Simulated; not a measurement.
# CeB6, r2SCAN: a self-consistent calculation at fixed positions

Program: an electronic-structure code (development build), plane waves with its own PAW datasets. The cell is a known structure type with other elements put in, then strained and with its atoms displaced. It was generated, and needn't be a real material.

## Input

Lengths are in Å, energies in eV and positions fractional. Keys for the starting density, mixing and convergence are left out.

```yaml
crystal:
  lattice:
    - [4.164158, -0.007686, 0.04509]
    - [-0.007686, 4.281621, 0.009634]
    - [0.04509, 0.009634, 4.219564]
  atoms:
    - { symbol: Ce, position: [0.484645, 0.510175, 0.49966] }
    - { symbol: B, position: [0.014568, 0.006979, 0.291994] }
    - { symbol: B, position: [0.006148, 0.018361, 0.698836] }
    - { symbol: B, position: [0.316394, 0.989934, 0.998772] }
    - { symbol: B, position: [0.710348, 0.003218, 0.982622] }
    - { symbol: B, position: [0.996579, 0.314661, 0.001995] }
    - { symbol: B, position: [0.997849, 0.700099, 0.005943] }
kpoints:
  mp_grid: { grid: [4, 4, 4], shift: [0.0, 0.5, 0.5] }
magnetization:
  spin_polarized: false
scf:
  occupations: { method: fermi_dirac, width: 0.1269 }
  lower_state_search: standard
hamiltonian:
  pseudopotentials: { kind: paw }
  xc: r2scan
basis:
  ecutwfc: 500
```

## Result

- Free energy: -7532.5965 eV per cell, -1076.0852 eV per atom (its zero depends on the PAW datasets)
- Energy extrapolated to zero smearing: -7532.4487 eV per cell
- Valence electrons: 30
- k-points at the start of the run: 32
- Spin: not polarised

Electrons near each atom are the smooth valence density's integral over a sphere (radii in Å: Ce 1.40, B 1.15). The spheres may overlap, only waves up to 11 Å⁻¹ are summed, and the values aren't ionic charges.

| Atom | Electrons |
|---|---|
| Ce 1 | 9.22 |
| B 2 | 3.43 |
| B 3 | 3.42 |
| B 4 | 3.42 |
| B 5 | 3.56 |
| B 6 | 3.40 |
| B 7 | 3.44 |

Long-wave Fourier components of the smooth valence density, as the integral over the cell of the density times exp(-iG·r), in electrons:

| h k l | d, Å | Re | Im |
|---|---|---|---|
| 0 1 0 | 4.282 | -0.27 | 0.29 |
| 0 0 1 | 4.219 | -0.02 | 0.09 |
| 1 0 0 | 4.163 | -0.12 | -0.76 |
| 0 1 1 | 3.012 | 5.67 | 0.07 |
| 0 1 -1 | 2.998 | 5.36 | -0.28 |
| 1 0 1 | 2.996 | 5.31 | 0.51 |
| 1 -1 0 | 2.990 | 5.17 | 0.84 |
| 1 1 0 | 2.979 | 5.40 | -0.17 |
| 1 0 -1 | 2.932 | 5.51 | 0.75 |
| 1 1 1 | 2.455 | -4.99 | 0.02 |
| 1 -1 1 | 2.454 | -5.32 | -0.50 |
| 1 -1 -1 | 2.426 | -4.65 | -0.40 |
| 1 1 -1 | 2.413 | -4.62 | 0.10 |
| 0 2 0 | 2.141 | 3.71 | -0.32 |

This state isn't known to be the ground state. Spin polarisation was switched off, and a magnetic state may lie much lower.
